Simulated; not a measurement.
# Ba2Ti2O6, r2SCAN +U: a self-consistent calculation at fixed positions

Program: an electronic-structure code (development build), plane waves with its own PAW datasets. The cell matches entry 1513252 of the Crystallography Open Database, at 1.012 times its volume per atom.

## Input

Lengths are in Å, energies in eV and positions fractional. Keys for the starting density, mixing and convergence are left out.

```yaml
crystal:
  lattice:
    - [4.00650388, 0.0, 4.05740722]
    - [0.0, 4.00650388, 0.0]
    - [4.00650388, 0.0, -4.05740722]
  atoms:
    - { symbol: Ba, position: [0.0, 0.0, 0.0] }
    - { symbol: Ba, position: [0.5, 0.0, 0.5] }
    - { symbol: Ti, position: [0.488, 0.5, 0.012] }
    - { symbol: Ti, position: [0.988, 0.5, 0.512] }
    - { symbol: O, position: [0.2715, 0.5, 0.2285] }
    - { symbol: O, position: [0.7715, 0.5, 0.7285] }
    - { symbol: O, position: [0.2665, 0.5, 0.7335] }
    - { symbol: O, position: [0.7665, 0.5, 0.2335] }
    - { symbol: O, position: [0.0165, 0.0, 0.4835] }
    - { symbol: O, position: [0.5165, 0.0, 0.9835] }
kpoints:
  mp_grid: { grid: [3, 5, 3], shift: [0.5, 0.5, 0.5] }
magnetization:
  spin_polarized: true
scf:
  occupations: { method: fermi_dirac }
hamiltonian:
  pseudopotentials: { kind: paw }
  xc: r2scan
  hubbard:
    projectors: all-electron-ortho-atomic
    sites: [{ species: Ti, l: d, u_eff: 1.82 }]
basis:
  ecutwfc: 500
```

## Result

- Free energy: -20364.3789 eV per cell, -2036.4379 eV per atom (its zero depends on the PAW datasets)
- Energy extrapolated to zero smearing: -20364.3789 eV per cell
- Valence electrons: 80
- k-points at the start of the run: 12
- Spin: collinear, with every site's spin moment under 0.01 μB

Electrons near each atom are the smooth valence density's integral over a sphere (radii in Å: Ba 1.40, Ti 1.40, O 0.95). The spheres may overlap, only waves up to 11 Å⁻¹ are summed, and the values aren't ionic charges.

| Atom | Electrons |
|---|---|
| Ba 1 | 7.43 |
| Ba 2 | 7.43 |
| Ti 3 | 11.85 |
| Ti 4 | 11.85 |
| O 5 | 5.79 |
| O 6 | 5.79 |
| O 7 | 5.75 |
| O 8 | 5.75 |
| O 9 | 5.75 |
| O 10 | 5.75 |

Long-wave Fourier components of the smooth valence density, as its integral over the cell times exp(-iG·r), in electrons:

| h k l | d, Å | Re | Im |
|---|---|---|---|
| 1 0 -1 | 4.057 | -16.9 | -1.12 |
| 0 1 0 | 4.006 | -17.0 | 0.00 |
| 1 0 1 | 4.006 | -17.0 | 0.00 |
| 0 0 2 | 2.851 | 11.2 | -4.49 |
| 1 1 -1 | 2.851 | 11.2 | 4.49 |
| 1 -1 -1 | 2.851 | 11.2 | 4.49 |
| 2 0 0 | 2.851 | 11.2 | 4.49 |
| 1 1 1 | 2.833 | 10.9 | 0.00 |
| 1 -1 1 | 2.833 | 10.9 | 0.00 |
| 0 1 2 | 2.323 | 13.9 | 6.79 |
| 0 1 -2 | 2.323 | 13.9 | -6.79 |
| 2 1 0 | 2.323 | 13.9 | -6.79 |
| 2 -1 0 | 2.323 | 13.9 | -6.79 |
| 2 0 -2 | 2.029 | 27.9 | -5.46 |

This state isn't known to be the ground state.
